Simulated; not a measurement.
# V2HoAl2, r2SCAN: a self-consistent calculation at fixed positions

Program: an electronic-structure code (development build), plane waves with its own PAW datasets. The cell is a known structure type with other elements put in, then strained and with its atoms displaced. It was generated, and needn't be a real material.

## Input

Lengths are in Å, energies in eV and positions fractional. Keys for the starting density, mixing and convergence are left out.

```yaml
crystal:
  lattice:
    - [0.003145, 4.124069, -0.000598]
    - [4.10542, 0.003145, -0.01056]
    - [2.06802, 2.064385, -5.391202]
  atoms:
    - { symbol: V, position: [0.292729, 0.296032, 0.25631] }
    - { symbol: V, position: [0.558316, 0.58529, 0.812097] }
    - { symbol: Ho, position: [0.000454, 0.976966, 0.975477] }
    - { symbol: Al, position: [0.738009, 0.267808, 0.506237] }
    - { symbol: Al, position: [0.199207, 0.771655, 0.507201] }
kpoints:
  mp_grid: { grid: [5, 5, 4], shift: [0.5, 0.5, 0.0] }
magnetization:
  spin_polarized: false
scf:
  occupations: { method: fermi_dirac, width: 0.0598 }
  lower_state_search: standard
hamiltonian:
  pseudopotentials: { kind: paw }
  xc: r2scan
basis:
  ecutwfc: 500
```

## Result

- Free energy: -18239.9107 eV per cell, -3647.9821 eV per atom (its zero depends on the PAW datasets)
- Energy extrapolated to zero smearing: -18239.8063 eV per cell
- Valence electrons: 53
- k-points at the start of the run: 51
- Spin: not polarised

Electrons near each atom are the smooth valence density's integral over a sphere (radii in Å: V 1.40, Ho 1.40, Al 1.40). The spheres may overlap, only waves up to 11 Å⁻¹ are summed, and the values aren't ionic charges.

| Atom | Electrons |
|---|---|
| V 1 | 12.50 |
| V 2 | 12.25 |
| Ho 3 | 18.93 |
| Al 4 | 2.43 |
| Al 5 | 2.55 |

Long-wave Fourier components of the smooth valence density, as its integral over the cell times exp(-iG·r), in electrons:

| h k l | d, Å | Re | Im |
|---|---|---|---|
| 0 0 1 | 5.386 | 17.8 | 2.05 |
| 1 0 1 | 3.852 | -0.84 | -1.84 |
| 1 0 0 | 3.851 | 4.31 | -5.99 |
| 0 1 1 | 3.843 | -2.15 | 1.89 |
| 0 1 0 | 3.830 | 4.39 | -2.19 |
| 1 1 1 | 2.912 | 24.1 | 12.9 |
| 1 -1 0 | 2.907 | 28.3 | -0.73 |
| 0 1 2 | 2.709 | 16.0 | 5.30 |
| 1 0 2 | 2.708 | 17.8 | 4.07 |
| 1 0 -1 | 2.708 | 19.5 | 3.92 |
| 0 1 -1 | 2.696 | 20.9 | 5.56 |
| 0 0 2 | 2.693 | -0.50 | 9.73 |
| 1 1 2 | 2.566 | 17.9 | 8.10 |
| 1 -1 -1 | 2.562 | 15.2 | -2.32 |

This state isn't known to be the ground state.
